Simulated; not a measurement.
# HoMn4Al8, PBE: a self-consistent calculation at fixed positions

Program: an electronic-structure code (development build), plane waves with its own PAW datasets. The cell is a known structure type with other elements put in, then strained and with its atoms displaced. It was generated, and needn't be a real material.

## Input

Lengths are in Å, energies in eV and positions fractional. Keys for the starting density, mixing and convergence are left out.

```yaml
crystal:
  lattice:
    - [-0.004353, -0.036678, 5.206982]
    - [4.485923, -4.616556, 2.631499]
    - [4.512604, 4.638884, -2.639042]
  atoms:
    - { symbol: Ho, position: [0.982896, 0.00092, 0.998125] }
    - { symbol: Mn, position: [0.499813, 0.999283, 0.509295] }
    - { symbol: Mn, position: [0.494492, 0.506842, 0.997903] }
    - { symbol: Mn, position: [0.996875, 0.008141, 0.502799] }
    - { symbol: Mn, position: [0.99607, 0.493184, 0.993103] }
    - { symbol: Al, position: [0.511105, 0.78772, 0.782756] }
    - { symbol: Al, position: [0.289069, 0.220431, 0.779802] }
    - { symbol: Al, position: [0.503203, 0.222039, 0.223658] }
    - { symbol: Al, position: [0.709353, 0.782868, 0.21399] }
    - { symbol: Al, position: [0.985927, 0.33883, 0.341238] }
    - { symbol: Al, position: [0.339905, 0.654874, 0.340968] }
    - { symbol: Al, position: [0.007789, 0.666283, 0.650202] }
    - { symbol: Al, position: [0.65875, 0.338548, 0.662431] }
kpoints:
  mp_grid: { grid: [4, 3, 3], shift: [0.0, 0.5, 0.0] }
magnetization:
  spin_polarized: false
scf:
  occupations: { method: fermi_dirac }
  lower_state_search: "off"
hamiltonian:
  pseudopotentials: { kind: paw }
  xc: pbe
basis:
  ecutwfc: 420
```

## Result

- Free energy: -31215.1820 eV per cell, -2401.1678 eV per atom (its zero depends on the PAW datasets)
- Energy extrapolated to zero smearing: -31214.6613 eV per cell
- Valence electrons: 105
- k-points at the start of the run: 19
- Spin: not polarised

Electrons near each atom are the smooth valence density's integral over a sphere (radii in Å: Ho 1.40, Mn 1.40, Al 1.40). The spheres may overlap, only waves up to 11 Å⁻¹ are summed, and the values aren't ionic charges.

| Atom | Electrons |
|---|---|
| Ho 1 | 18.94 |
| Mn 2 | 14.60 |
| Mn 3 | 14.58 |
| Mn 4 | 14.60 |
| Mn 5 | 14.56 |
| Al 6 | 2.22 |
| Al 7 | 2.27 |
| Al 8 | 2.19 |
| Al 9 | 2.20 |
| Al 10 | 2.07 |
| Al 11 | 2.05 |
| Al 12 | 2.06 |
| Al 13 | 2.11 |

Long-wave Fourier components of the smooth valence density, as its integral over the cell times exp(-iG·r), in electrons:

| h k l | d, Å | Re | Im |
|---|---|---|---|
| 0 0 1 | 6.455 | 15.7 | 2.02 |
| 0 1 0 | 6.423 | 15.9 | -0.80 |
| 0 1 -1 | 4.609 | -32.0 | -0.07 |
| 1 1 -1 | 4.561 | 14.8 | 2.00 |
| 1 0 -1 | 4.510 | 14.5 | 1.51 |
| 1 0 0 | 4.507 | 14.4 | 2.12 |
| 1 1 0 | 4.503 | 14.8 | 0.42 |
| 0 1 1 | 4.499 | -31.7 | 1.14 |
| 1 1 -2 | 3.247 | 13.9 | -0.40 |
| 1 2 -1 | 3.237 | 14.0 | 4.11 |
| 0 0 2 | 3.227 | 54.0 | -0.11 |
| 0 2 0 | 3.212 | 53.8 | -1.08 |
| 1 0 -2 | 3.209 | 14.1 | -0.28 |
| 1 0 1 | 3.206 | 13.7 | 1.27 |

This state isn't known to be the ground state.
